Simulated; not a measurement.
# Mg2Dy4B4, a composed functional: a self-consistent calculation at fixed positions

Program: an electronic-structure code (development build), plane waves with its own PAW datasets. The cell is a known structure type with other elements put in, then strained and with its atoms displaced. It was generated, and needn't be a real material.

## Input

Lengths are in Å, energies in eV and positions fractional. Keys for the starting density, mixing and convergence are left out.

```yaml
crystal:
  lattice:
    - [6.631987, -0.123708, 0.136507]
    - [-0.123708, 6.569176, 0.018462]
    - [0.080138, 0.010838, 4.302556]
  atoms:
    - { symbol: Mg, position: [0.992168, 0.998169, 0.985458] }
    - { symbol: Mg, position: [0.493803, 0.515382, 0.006306] }
    - { symbol: Dy, position: [0.177108, 0.687082, 0.500065] }
    - { symbol: Dy, position: [0.306213, 0.188752, 0.477933] }
    - { symbol: Dy, position: [0.835781, 0.322779, 0.5051] }
    - { symbol: Dy, position: [0.669829, 0.823679, 0.511314] }
    - { symbol: B, position: [0.378899, 0.878373, 0.002562] }
    - { symbol: B, position: [0.117001, 0.381231, 0.026108] }
    - { symbol: B, position: [0.622588, 0.119069, 0.990503] }
    - { symbol: B, position: [0.880945, 0.631547, 0.004809] }
kpoints:
  mp_grid: { grid: [3, 3, 4], shift: [0.0, 0.0, 0.0] }
magnetization:
  spin_polarized: false
scf:
  occupations: { method: fermi_dirac, width: 0.0768 }
  lower_state_search: "off"
hamiltonian:
  pseudopotentials: { kind: paw }
  xc: { exchange: { slater: 0.89, rpw86: 0.11 }, correlation: pbe }
basis:
  ecutwfc: 420
```

## Result

- Free energy: -45775.5700 eV per cell, -4577.5570 eV per atom (its zero depends on the PAW datasets)
- Energy extrapolated to zero smearing: -45774.5521 eV per cell
- Valence electrons: 112
- k-points at the start of the run: 19
- Spin: not polarised

Electrons near each atom are the smooth valence density's integral over a sphere (radii in Å: Mg 1.40, Dy 1.40, B 1.15). The spheres may overlap, only waves up to 11 Å⁻¹ are summed, and the values aren't ionic charges.

| Atom | Electrons |
|---|---|
| Mg 1 | 9.10 |
| Mg 2 | 9.06 |
| Dy 3 | 17.93 |
| Dy 4 | 17.90 |
| Dy 5 | 17.91 |
| Dy 6 | 17.90 |
| B 7 | 2.35 |
| B 8 | 2.35 |
| B 9 | 2.31 |
| B 10 | 2.32 |

Long-wave Fourier components of the smooth valence density, as its integral over the cell times exp(-iG·r), in electrons:

| h k l | d, Å | Re | Im |
|---|---|---|---|
| 1 0 0 | 6.625 | 2.36 | -1.67 |
| 0 1 0 | 6.566 | 0.07 | 1.06 |
| 1 -1 0 | 4.754 | 1.06 | 4.27 |
| 1 1 0 | 4.578 | -0.59 | -2.36 |
| 0 0 1 | 4.300 | -37.3 | -0.45 |
| 1 0 1 | 3.673 | -5.37 | 2.60 |
| 0 1 1 | 3.608 | -2.15 | 1.80 |
| 0 1 -1 | 3.587 | 2.62 | 0.12 |
| 1 0 -1 | 3.544 | 1.57 | 0.34 |
| 2 0 0 | 3.312 | -17.0 | -0.14 |
| 0 2 0 | 3.283 | -20.6 | 1.27 |
| 1 -1 1 | 3.227 | 18.9 | -1.94 |
| 1 1 1 | 3.185 | 22.1 | 3.97 |
| 1 -1 -1 | 3.152 | 22.4 | -0.07 |

This state isn't known to be the ground state.
